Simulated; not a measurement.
# Pt2CdSr2, HSE06: a self-consistent calculation at fixed positions

Program: an electronic-structure code (development build), plane waves with its own PAW datasets. The cell is strained, with displaced atoms. It was generated, and needn't be a real material.

## Input

Lengths are in Å, energies in eV and positions fractional. Keys for the starting density, mixing and convergence are left out.

```yaml
crystal:
  lattice:
    - [-2.064002, 2.930282, 4.60581]
    - [4.33141, -0.002626, 0.102644]
    - [2.060584, 2.94855, -4.619308]
  atoms:
    - { symbol: Pt, position: [0.760486, 0.510631, 0.760794] }
    - { symbol: Pt, position: [0.249643, 0.517652, 0.247898] }
    - { symbol: Cd, position: [0.008066, 0.958091, 0.996557] }
    - { symbol: Sr, position: [0.68218, 0.178527, 0.306043] }
    - { symbol: Sr, position: [0.30635, 0.774857, 0.696739] }
kpoints:
  mp_grid: { grid: [2, 3, 2], shift: [0, 0, 0] }
magnetization:
  spin_polarized: false
scf:
  occupations: { method: fermi_dirac }
hamiltonian:
  pseudopotentials: { kind: paw }
  xc: hse06
basis:
  ecutwfc: 420
```

## Result

The hybrid ran on the mesh above. Its free energy and density were then corrected to a 4×5×4 mesh, by adding the change that a PBE run showed between the two meshes.

- Free energy: -40404.7691 eV per cell, -8080.9538 eV per atom (its zero depends on the PAW datasets)
- Valence electrons: 76
- k-points at the start of the run: 8
- Spin: not polarised

Electrons near each atom are the smooth valence density's integral over a sphere (radii in Å: Pt 1.40, Cd 1.40, Sr 1.40). The spheres may overlap, only waves up to 11 Å⁻¹ are summed, and the values aren't ionic charges.

| Atom | Electrons |
|---|---|
| Pt 1 | 17.13 |
| Pt 2 | 17.14 |
| Cd 3 | 19.24 |
| Sr 4 | 8.08 |
| Sr 5 | 8.09 |

Long-wave Fourier components of the smooth valence density, as its integral over the cell times exp(-iG·r), in electrons:

| h k l | d, Å | Re | Im |
|---|---|---|---|
| 0 0 1 | 4.982 | 13.4 | 0.39 |
| 1 0 0 | 4.962 | 12.5 | -1.10 |
| 1 0 -1 | 4.660 | 35.8 | -1.81 |
| 0 1 0 | 3.996 | -8.10 | 7.07 |
| 1 -1 -1 | 3.858 | -6.81 | -7.88 |
| 1 -1 0 | 3.487 | 1.86 | -3.43 |
| 0 1 1 | 3.484 | 2.93 | 2.70 |
| 1 0 1 | 2.939 | 1.02 | 1.13 |
| 0 1 -1 | 2.847 | 18.2 | 4.24 |
| 1 1 0 | 2.837 | 19.0 | 3.94 |
| 1 0 -2 | 2.752 | 20.8 | -0.78 |
| 1 -1 -2 | 2.745 | 17.2 | -5.00 |
| 2 0 -1 | 2.742 | 20.5 | -0.98 |
| 2 -1 -1 | 2.740 | 16.3 | -5.16 |

This state isn't known to be the ground state.
